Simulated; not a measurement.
# Tm2Si2O7, r2SCAN: a self-consistent calculation at fixed positions

Program: an electronic-structure code (development build), plane waves with its own PAW datasets. The cell is a known structure type with other elements put in, then strained and with its atoms displaced. It was generated, and needn't be a real material.

## Input

Lengths are in Å, energies in eV and positions fractional. Keys for the starting density, mixing and convergence are left out.

```yaml
crystal:
  lattice:
    - [3.34269, 4.361401, -0.052757]
    - [3.323118, -4.346421, 0.070272]
    - [0.95287, 0.066343, -4.539316]
  atoms:
    - { symbol: Tm, position: [0.313375, 0.707849, 0.979865] }
    - { symbol: Tm, position: [0.660093, 0.333442, 0.033614] }
    - { symbol: Si, position: [0.231929, 0.238438, 0.571846] }
    - { symbol: Si, position: [0.768323, 0.754449, 0.419454] }
    - { symbol: O, position: [0.001777, 0.017252, 0.495638] }
    - { symbol: O, position: [0.379264, 0.385511, 0.313035] }
    - { symbol: O, position: [0.59997, 0.601769, 0.687229] }
    - { symbol: O, position: [0.376519, 0.071229, 0.778045] }
    - { symbol: O, position: [0.936874, 0.627207, 0.220069] }
    - { symbol: O, position: [0.575799, 0.875269, 0.263074] }
    - { symbol: O, position: [0.061597, 0.375831, 0.786728] }
kpoints:
  mp_grid: { grid: [4, 4, 4], shift: [0.0, 0.0, 0.0] }
magnetization:
  spin_polarized: false
scf:
  occupations: { method: fermi_dirac, width: 0.0865 }
  lower_state_search: standard
hamiltonian:
  pseudopotentials: { kind: paw }
  xc: r2scan
basis:
  ecutwfc: 500
```

## Result

- Free energy: -31115.1574 eV per cell, -2828.6507 eV per atom (its zero depends on the PAW datasets)
- Energy extrapolated to zero smearing: -31114.8802 eV per cell
- Valence electrons: 96
- k-points at the start of the run: 36
- Spin: not polarised

Electrons near each atom are the smooth valence density's integral over a sphere (radii in Å: Tm 1.40, Si 1.40, O 0.95). The spheres may overlap, only waves up to 11 Å⁻¹ are summed, and the values aren't ionic charges.

| Atom | Electrons |
|---|---|
| Tm 1 | 21.18 |
| Tm 2 | 21.12 |
| Si 3 | 8.44 |
| Si 4 | 8.08 |
| O 5 | 5.94 |
| O 6 | 6.19 |
| O 7 | 6.09 |
| O 8 | 5.90 |
| O 9 | 5.99 |
| O 10 | 5.90 |
| O 11 | 5.86 |

Long-wave Fourier components of the smooth valence density, as its integral over the cell times exp(-iG·r), in electrons:

| h k l | d, Å | Re | Im |
|---|---|---|---|
| 0 1 0 | 5.226 | -16.6 | 2.59 |
| 1 0 0 | 5.219 | -19.1 | -3.45 |
| 0 0 1 | 4.540 | 26.6 | -1.92 |
| 1 -1 0 | 4.353 | -10.8 | -4.21 |
| 1 0 1 | 3.777 | -6.43 | -0.62 |
| 0 1 1 | 3.704 | -13.1 | 3.59 |
| 1 1 0 | 3.264 | 19.0 | -4.96 |
| 0 1 -1 | 3.204 | -17.6 | 0.01 |
| 1 -1 1 | 3.187 | -35.0 | -6.16 |
| 1 0 -1 | 3.157 | -24.2 | -3.35 |
| 1 -1 -1 | 3.099 | -26.7 | -5.06 |
| 1 1 1 | 2.949 | 36.8 | -1.50 |
| 1 -2 0 | 2.653 | 22.7 | 9.82 |
| 2 -1 0 | 2.650 | 22.8 | 7.71 |

This state isn't known to be the ground state.
